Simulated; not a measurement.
# Na4Mg2Pb2, PBE: a self-consistent calculation at fixed positions

Program: an electronic-structure code (development build), plane waves with its own PAW datasets. The cell is strained, with displaced atoms. It was generated, and needn't be a real material.

## Input

Lengths are in Å, energies in eV and positions fractional. Keys for the starting density, mixing and convergence are left out.

```yaml
crystal:
  lattice:
    - [5.122531, 0.000954, -0.004588]
    - [-2.560439, 4.46893, 0.01198]
    - [-0.009132, 0.022261, 10.346205]
  atoms:
    - { symbol: Na, position: [0.291987, 0.724364, 0.586579] }
    - { symbol: Na, position: [0.643955, 0.269875, 0.07613] }
    - { symbol: Na, position: [0.276159, 0.638238, 0.96257] }
    - { symbol: Na, position: [0.684048, 0.303899, 0.453583] }
    - { symbol: Mg, position: [0.011983, 0.99399, 0.271541] }
    - { symbol: Mg, position: [0.042024, 0.01125, 0.766093] }
    - { symbol: Pb, position: [0.328021, 0.653038, 0.217434] }
    - { symbol: Pb, position: [0.70077, 0.309426, 0.73198] }
kpoints:
  mp_grid: { grid: [4, 4, 2], shift: [0.5, 0.0, 0.0] }
magnetization:
  spin_polarized: false
scf:
  occupations: { method: fermi_dirac }
  lower_state_search: "off"
hamiltonian:
  pseudopotentials: { kind: paw }
  xc: pbe
basis:
  ecutwfc: 420
```

## Result

- Free energy: -33606.2130 eV per cell, -4200.7766 eV per atom (its zero depends on the PAW datasets)
- Energy extrapolated to zero smearing: -33606.1910 eV per cell
- Valence electrons: 84
- k-points at the start of the run: 16
- Spin: not polarised

Electrons near each atom are the smooth valence density's integral over a sphere (radii in Å: Na 1.40, Mg 1.40, Pb 1.40). The spheres may overlap, only waves up to 11 Å⁻¹ are summed, and the values aren't ionic charges.

| Atom | Electrons |
|---|---|
| Na 1 | 8.29 |
| Na 2 | 8.26 |
| Na 3 | 8.35 |
| Na 4 | 8.28 |
| Mg 5 | 8.79 |
| Mg 6 | 8.82 |
| Pb 7 | 12.15 |
| Pb 8 | 12.15 |

Long-wave Fourier components of the smooth valence density, as its integral over the cell times exp(-iG·r), in electrons:

| h k l | d, Å | Re | Im |
|---|---|---|---|
| 0 0 1 | 10.346 | 1.28 | 0.25 |
| 0 0 2 | 5.173 | -16.2 | -8.48 |
| 0 1 0 | 4.469 | -2.93 | -2.83 |
| 1 0 0 | 4.445 | -2.88 | -3.89 |
| 1 -1 0 | 4.444 | -19.2 | -1.47 |
| 0 1 1 | 4.109 | 4.33 | 3.37 |
| 0 1 -1 | 4.096 | -10.5 | 0.62 |
| 1 -1 -1 | 4.088 | -7.28 | 9.41 |
| 1 0 1 | 4.085 | -7.89 | -2.22 |
| 1 0 -1 | 4.083 | 4.64 | -8.24 |
| 1 -1 1 | 4.078 | 9.92 | 1.55 |
| 0 0 3 | 3.449 | 0.85 | -2.14 |
| 0 1 2 | 3.389 | -11.3 | 4.44 |
| 1 -1 -2 | 3.377 | -19.3 | -11.4 |

This state isn't known to be the ground state.
